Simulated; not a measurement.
# Sm2Co2SiC, r2SCAN: a self-consistent calculation at fixed positions

Program: an electronic-structure code (development build), plane waves with its own PAW datasets. The cell is a known structure type with other elements put in, at an estimated volume. It was generated, and needn't be a real material.

## Input

Lengths are in Å, energies in eV and positions fractional. Keys for the starting density, mixing and convergence are left out.

```yaml
crystal:
  lattice:
    - [-1.98177678, 3.03593464, 4.43533507]
    - [3.96355456, 0.0, 0.0]
    - [1.98177678, 3.03593464, -4.43533507]
  atoms:
    - { symbol: Sm, position: [0.30941, 0.80941, 0.69059] }
    - { symbol: Sm, position: [0.69059, 0.19059, 0.30941] }
    - { symbol: Co, position: [0.7949, 0.5, 0.7949] }
    - { symbol: Co, position: [0.2051, 0.5, 0.2051] }
    - { symbol: Si, position: [0.0, 0.0, 0.0] }
    - { symbol: C, position: [0.5, 0.5, 0.5] }
kpoints:
  mp_grid: { grid: [4, 5, 4], shift: [0.0, 0.0, 0.0] }
magnetization:
  spin_polarized: false
scf:
  occupations: { method: fermi_dirac, width: 0.0378 }
  lower_state_search: standard
hamiltonian:
  pseudopotentials: { kind: paw }
  xc: r2scan
basis:
  ecutwfc: 500
```

## Result

- Free energy: -27662.5990 eV per cell, -4610.4332 eV per atom (its zero depends on the PAW datasets)
- Energy extrapolated to zero smearing: -27662.5625 eV per cell
- Valence electrons: 74
- k-points at the start of the run: 27
- Spin: not polarised

Electrons near each atom are the smooth valence density's integral over a sphere (radii in Å: Sm 1.40, Co 1.39, Si 1.40, C 1.06). The spheres may overlap, only waves up to 11 Å⁻¹ are summed, and the values aren't ionic charges.

| Atom | Electrons |
|---|---|
| Sm 1 | 13.73 |
| Sm 2 | 13.73 |
| Co 3 | 17.28 |
| Co 4 | 17.28 |
| Si 5 | 3.52 |
| C 6 | 3.98 |

Long-wave Fourier components of the smooth valence density, as its integral over the cell times exp(-iG·r), in electrons:

| h k l | d, Å | Re | Im |
|---|---|---|---|
| 0 0 1 | 5.011 | -1.35 | 0.00 |
| 1 0 0 | 5.011 | -1.35 | 0.00 |
| 1 0 -1 | 4.435 | 18.0 | 0.00 |
| 0 1 0 | 3.619 | -21.3 | 0.00 |
| 1 -1 -1 | 3.619 | -21.3 | 0.00 |
| 0 1 1 | 3.319 | -22.4 | 0.00 |
| 1 -1 0 | 3.319 | -22.4 | 0.00 |
| 1 0 1 | 3.036 | -0.40 | 0.00 |
| 1 0 -2 | 2.658 | 18.9 | 0.00 |
| 2 0 -1 | 2.658 | 18.9 | 0.00 |
| 0 1 -1 | 2.657 | 7.47 | 0.00 |
| 1 1 0 | 2.657 | 7.47 | 0.00 |
| 1 -1 -2 | 2.657 | 7.47 | 0.00 |
| 2 -1 -1 | 2.657 | 7.47 | 0.00 |

This state isn't known to be the ground state.
